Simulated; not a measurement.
# La3Ni2N3B2, PBE: a self-consistent calculation at fixed positions

Program: an electronic-structure code (development build), plane waves with its own PAW datasets. The cell matches entry 1535288 of the Crystallography Open Database, at 1.018 times its volume per atom.

## Input

Lengths are in Å, energies in eV and positions fractional. Keys for the starting density, mixing and convergence are left out.

```yaml
crystal:
  lattice:
    - [0.0, 3.752088, 0.0]
    - [3.752088, 0.0, 0.0]
    - [1.876044, 1.876044, -10.343519]
  atoms:
    - { symbol: La, position: [0.37054, 0.37054, 0.25892] }
    - { symbol: La, position: [0.62946, 0.62946, 0.74108] }
    - { symbol: Ni, position: [0.25, 0.75, 0.5] }
    - { symbol: Ni, position: [0.75, 0.25, 0.5] }
    - { symbol: "N", position: [0.1242, 0.1242, 0.7516] }
    - { symbol: "N", position: [0.8758, 0.8758, 0.2484] }
    - { symbol: La, position: [0.0, 0.0, 0.0] }
    - { symbol: "N", position: [0.5, 0.5, 0.0] }
    - { symbol: B, position: [0.1937, 0.1937, 0.6126] }
    - { symbol: B, position: [0.8063, 0.8063, 0.3874] }
kpoints:
  mp_grid: { grid: [5, 5, 2], shift: [0.0, 0.0, 0.0] }
magnetization:
  spin_polarized: false
scf:
  occupations: { method: fermi_dirac }
  lower_state_search: "off"
hamiltonian:
  pseudopotentials: { kind: paw }
  xc: pbe
basis:
  ecutwfc: 420
```

## Result

- Free energy: -31903.6819 eV per cell, -3190.3682 eV per atom (its zero depends on the PAW datasets)
- Energy extrapolated to zero smearing: -31903.5924 eV per cell
- Valence electrons: 90
- k-points at the start of the run: 18
- Spin: not polarised

Electrons near each atom are the smooth valence density's integral over a sphere (radii in Å: La 1.40, Ni 1.38, N 1.02, B 1.15). The spheres may overlap, only waves up to 11 Å⁻¹ are summed, and the values aren't ionic charges.

| Atom | Electrons |
|---|---|
| La 1 | 8.32 |
| La 2 | 8.32 |
| Ni 3 | 17.90 |
| Ni 4 | 17.90 |
| N 5 | 5.03 |
| N 6 | 5.03 |
| La 7 | 8.29 |
| N 8 | 4.70 |
| B 9 | 3.42 |
| B 10 | 3.42 |

Long-wave Fourier components of the smooth valence density, as its integral over the cell times exp(-iG·r), in electrons:

| h k l | d, Å | Re | Im |
|---|---|---|---|
| 0 0 1 | 10.344 | -25.5 | 0.00 |
| 0 0 2 | 5.172 | 21.5 | 0.00 |
| 0 1 0 | 3.692 | 0.78 | 0.00 |
| 0 1 1 | 3.692 | 0.78 | 0.00 |
| 1 0 0 | 3.692 | 0.78 | 0.00 |
| 1 0 1 | 3.692 | 0.78 | 0.00 |
| 0 0 3 | 3.448 | -16.9 | 0.00 |
| 0 1 2 | 3.296 | 0.26 | 0.00 |
| 0 1 -1 | 3.296 | 0.26 | 0.00 |
| 1 0 2 | 3.296 | 0.26 | 0.00 |
| 1 0 -1 | 3.296 | 0.26 | 0.00 |
| 0 1 3 | 2.779 | 2.00 | 0.00 |
| 0 1 -2 | 2.779 | 2.00 | 0.00 |
| 1 0 3 | 2.779 | 2.00 | 0.00 |

This state isn't known to be the ground state.
